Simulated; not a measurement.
# TiNaS2, PBE0: a self-consistent calculation at fixed positions

Program: an electronic-structure code (development build), plane waves with its own PAW datasets. The cell is strained, with displaced atoms. It was generated, and needn't be a real material.

## Input

Lengths are in Å, energies in eV and positions fractional. Keys for the starting density, mixing and convergence are left out.

```yaml
crystal:
  lattice:
    - [1.668723, 3.014266, 0.004449]
    - [-1.739385, 3.055062, 0.010016]
    - [-1.726838, 1.048464, 6.925245]
  atoms:
    - { symbol: Ti, position: [0.021237, 0.963385, 0.001326], spin: 1.0 }
    - { symbol: Na, position: [0.499588, 0.017962, 0.485092], spin: 0.0 }
    - { symbol: S, position: [0.279656, 0.444512, 0.836208], spin: 0.0 }
    - { symbol: S, position: [0.747081, 0.515707, 0.192801], spin: 0.0 }
kpoints:
  mp_grid: { grid: [6, 6, 3], shift: [0, 0, 0] }
magnetization:
  spin_polarized: true
scf:
  occupations: { method: gaussian, width: 0.0266 }
hamiltonian:
  pseudopotentials: { kind: paw }
  xc: pbe0
basis:
  ecutwfc: 420
```

## Result

- Free energy: -5796.6128 eV per cell, -1449.1532 eV per atom (its zero depends on the PAW datasets)
- Energy extrapolated to zero smearing: -5796.6128 eV per cell
- Valence electrons: 33
- k-points at the start of the run: 56
- Spin: collinear
- Total spin moment of the cell: about 1.0 μB

Electrons near each atom are the smooth valence density's integral over a sphere (radii in Å: Ti 1.40, Na 1.40, S 1.32). The spheres may overlap, only waves up to 11 Å⁻¹ are summed, and the values aren't ionic charges. The spin moments are the program's own, from other spheres that don't overlap.

| Atom | Electrons | Spin moment, μB |
|---|---|---|
| Ti 1 | 11.43 | 0.67 |
| Na 2 | 8.25 | 0.01 |
| S 3 | 5.69 | 0.00 |
| S 4 | 5.60 | -0.01 |

Long-wave Fourier components of the smooth valence density, as its integral over the cell times exp(-iG·r), in electrons:

| h k l | d, Å | Re | Im |
|---|---|---|---|
| 0 0 1 | 6.920 | 6.98 | -1.30 |
| 0 0 2 | 3.460 | 10.7 | 1.95 |
| 1 1 0 | 3.000 | 0.02 | 1.42 |
| 0 1 1 | 2.973 | -0.75 | 1.70 |
| 1 1 1 | 2.916 | 8.82 | 0.80 |
| 1 0 0 | 2.912 | -0.02 | -0.93 |
| 0 1 0 | 2.879 | 8.52 | 0.27 |
| 1 0 -1 | 2.830 | 8.82 | -1.52 |
| 1 1 -1 | 2.614 | 16.0 | -0.13 |
| 0 1 2 | 2.604 | 15.7 | 1.64 |
| 1 0 1 | 2.559 | 15.7 | -0.88 |
| 1 1 2 | 2.455 | -2.45 | 0.38 |
| 0 1 -1 | 2.427 | -2.14 | 2.22 |
| 1 0 -2 | 2.401 | -2.34 | 0.17 |

This state isn't known to be the ground state. A hybrid can settle in a wrong state on a partly filled d or f shell, so these values are doubtful.
